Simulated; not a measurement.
# W2Cl8S2, a composed functional: a self-consistent calculation at fixed positions

Program: an electronic-structure code (development build), plane waves with its own PAW datasets. The cell is disordered. It was generated, and needn't be a real material.

## Input

Lengths are in Å, energies in eV and positions fractional. Keys for the starting density, mixing and convergence are left out.

```yaml
crystal:
  lattice:
    - [7.741909, 0.561739, -0.009837]
    - [-0.119857, 6.917109, 0.466563]
    - [0.801158, 0.096926, 6.567265]
  atoms:
    - { symbol: W, position: [0.915217, 0.685119, 0.447298] }
    - { symbol: W, position: [0.372906, 0.458286, 0.323212] }
    - { symbol: Cl, position: [0.65881, 0.150234, 0.544861] }
    - { symbol: Cl, position: [0.281444, 0.883856, 0.547353] }
    - { symbol: Cl, position: [0.063689, 0.903567, 0.929738] }
    - { symbol: Cl, position: [0.3716, 0.93694, 0.112814] }
    - { symbol: S, position: [0.036813, 0.147254, 0.331094] }
    - { symbol: S, position: [0.304357, 0.534283, 0.827428] }
    - { symbol: Cl, position: [0.790779, 0.39905, 0.112541] }
    - { symbol: Cl, position: [0.631866, 0.707074, 0.868537] }
    - { symbol: Cl, position: [0.029139, 0.293181, 0.738808] }
    - { symbol: Cl, position: [0.726373, 0.997728, 0.124119] }
kpoints:
  mp_grid: { grid: [3, 3, 3], shift: [0.5, 0.5, 0.5] }
magnetization:
  spin_polarized: false
scf:
  occupations: { method: fermi_dirac }
  lower_state_search: "off"
hamiltonian:
  pseudopotentials: { kind: paw }
  xc:
    exchange: { pbe: { weight: 1.0, kappa: 0.917, mu: 0.2683 } }
    correlation: lda
basis:
  ecutwfc: 420
```

## Result

- Free energy: -31803.0960 eV per cell, -2650.2580 eV per atom (its zero depends on the PAW datasets)
- Energy extrapolated to zero smearing: -31802.6342 eV per cell
- Valence electrons: 96
- k-points at the start of the run: 14
- Spin: not polarised

Electrons near each atom are the smooth valence density's integral over a sphere (radii in Å: W 1.40, Cl 1.28, S 1.32). The spheres may overlap, only waves up to 11 Å⁻¹ are summed, and the values aren't ionic charges.

| Atom | Electrons |
|---|---|
| W 1 | 11.57 |
| W 2 | 11.57 |
| Cl 3 | 6.03 |
| Cl 4 | 6.01 |
| Cl 5 | 6.00 |
| Cl 6 | 6.01 |
| S 7 | 4.75 |
| S 8 | 4.78 |
| Cl 9 | 6.01 |
| Cl 10 | 5.99 |
| Cl 11 | 6.00 |
| Cl 12 | 5.99 |

Long-wave Fourier components of the smooth valence density, as its integral over the cell times exp(-iG·r), in electrons:

| h k l | d, Å | Re | Im |
|---|---|---|---|
| 1 0 0 | 7.698 | 4.69 | -0.74 |
| 0 1 0 | 6.905 | -1.25 | 6.22 |
| 0 0 1 | 6.551 | -5.30 | -9.68 |
| 1 0 1 | 5.304 | -3.39 | 7.71 |
| 1 1 0 | 5.261 | 4.75 | 2.46 |
| 1 -1 0 | 5.027 | 1.53 | 2.19 |
| 0 1 1 | 4.936 | 2.13 | 2.63 |
| 1 0 -1 | 4.724 | -6.16 | -0.97 |
| 0 1 -1 | 4.587 | 8.78 | -0.73 |
| 1 1 1 | 4.404 | 11.5 | -13.1 |
| 1 -1 1 | 4.033 | -2.33 | 4.14 |
| 1 -1 -1 | 3.945 | 4.67 | 8.96 |
| 1 1 -1 | 3.854 | -4.19 | -9.31 |
| 2 0 0 | 3.849 | -3.22 | 10.8 |

This state isn't known to be the ground state.
